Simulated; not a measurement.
# Y3Au3Mg3, a composed functional: a self-consistent calculation at fixed positions

Program: an electronic-structure code (development build), plane waves with its own PAW datasets. The cell is a known structure type with other elements put in, then strained and with its atoms displaced. It was generated, and needn't be a real material.

## Input

Lengths are in Å, energies in eV and positions fractional. Keys for the starting density, mixing and convergence are left out.

```yaml
crystal:
  lattice:
    - [3.753863, 6.577538, 0.040119]
    - [-3.749738, 6.575156, 0.010165]
    - [0.01618, 0.015681, 4.076405]
  atoms:
    - { symbol: "Y", position: [0.560146, 0.404762, 0.461077] }
    - { symbol: "Y", position: [0.381303, 0.981107, 0.512165] }
    - { symbol: "Y", position: [0.98906, 0.623088, 0.505929] }
    - { symbol: Au, position: [0.324136, 0.311607, 0.949059] }
    - { symbol: Au, position: [0.659075, 0.681214, 0.988029] }
    - { symbol: Au, position: [0.999998, 0.006864, 0.49609] }
    - { symbol: Mg, position: [0.276526, 0.729728, 0.025434] }
    - { symbol: Mg, position: [0.751248, 0.971854, 0.004688] }
    - { symbol: Mg, position: [0.996133, 0.251647, 0.981876] }
kpoints:
  mp_grid: { grid: [3, 3, 5], shift: [0.0, 0.0, 0.0] }
magnetization:
  spin_polarized: false
scf:
  occupations: { method: fermi_dirac, width: 0.115 }
  lower_state_search: "off"
hamiltonian:
  pseudopotentials: { kind: paw }
  xc: { exchange: { rpw86: 0.15, slater: 0.85 }, correlation: lda }
basis:
  ecutwfc: 420
```

## Result

- Free energy: -55851.0646 eV per cell, -6205.6738 eV per atom (its zero depends on the PAW datasets)
- Energy extrapolated to zero smearing: -55850.9165 eV per cell
- Valence electrons: 120
- k-points at the start of the run: 23
- Spin: not polarised

Electrons near each atom are the smooth valence density's integral over a sphere (radii in Å: Y 1.40, Au 1.40, Mg 1.40). The spheres may overlap, only waves up to 11 Å⁻¹ are summed, and the values aren't ionic charges.

| Atom | Electrons |
|---|---|
| Y 1 | 8.83 |
| Y 2 | 8.93 |
| Y 3 | 8.86 |
| Au 4 | 17.94 |
| Au 5 | 17.98 |
| Au 6 | 18.00 |
| Mg 7 | 9.13 |
| Mg 8 | 9.10 |
| Mg 9 | 9.06 |

Long-wave Fourier components of the smooth valence density, as its integral over the cell times exp(-iG·r), in electrons:

| h k l | d, Å | Re | Im |
|---|---|---|---|
| 1 1 0 | 6.576 | 0.37 | -1.80 |
| 1 0 0 | 6.519 | 1.76 | -2.76 |
| 0 1 0 | 6.516 | 6.18 | 2.81 |
| 0 0 1 | 4.076 | 16.9 | 3.83 |
| 2 1 0 | 3.786 | 20.2 | -2.32 |
| 1 2 0 | 3.784 | 22.1 | -0.28 |
| 1 -1 0 | 3.752 | 29.1 | 5.07 |
| 1 1 1 | 3.477 | -20.1 | -8.71 |
| 1 0 1 | 3.473 | -12.9 | 1.39 |
| 0 1 -1 | 3.461 | -17.7 | 1.38 |
| 1 1 -1 | 3.453 | -18.5 | 4.63 |
| 0 1 1 | 3.451 | -9.70 | -0.34 |
| 1 0 -1 | 3.440 | -18.2 | 2.19 |
| 2 2 0 | 3.288 | 3.81 | -2.94 |

This state isn't known to be the ground state.
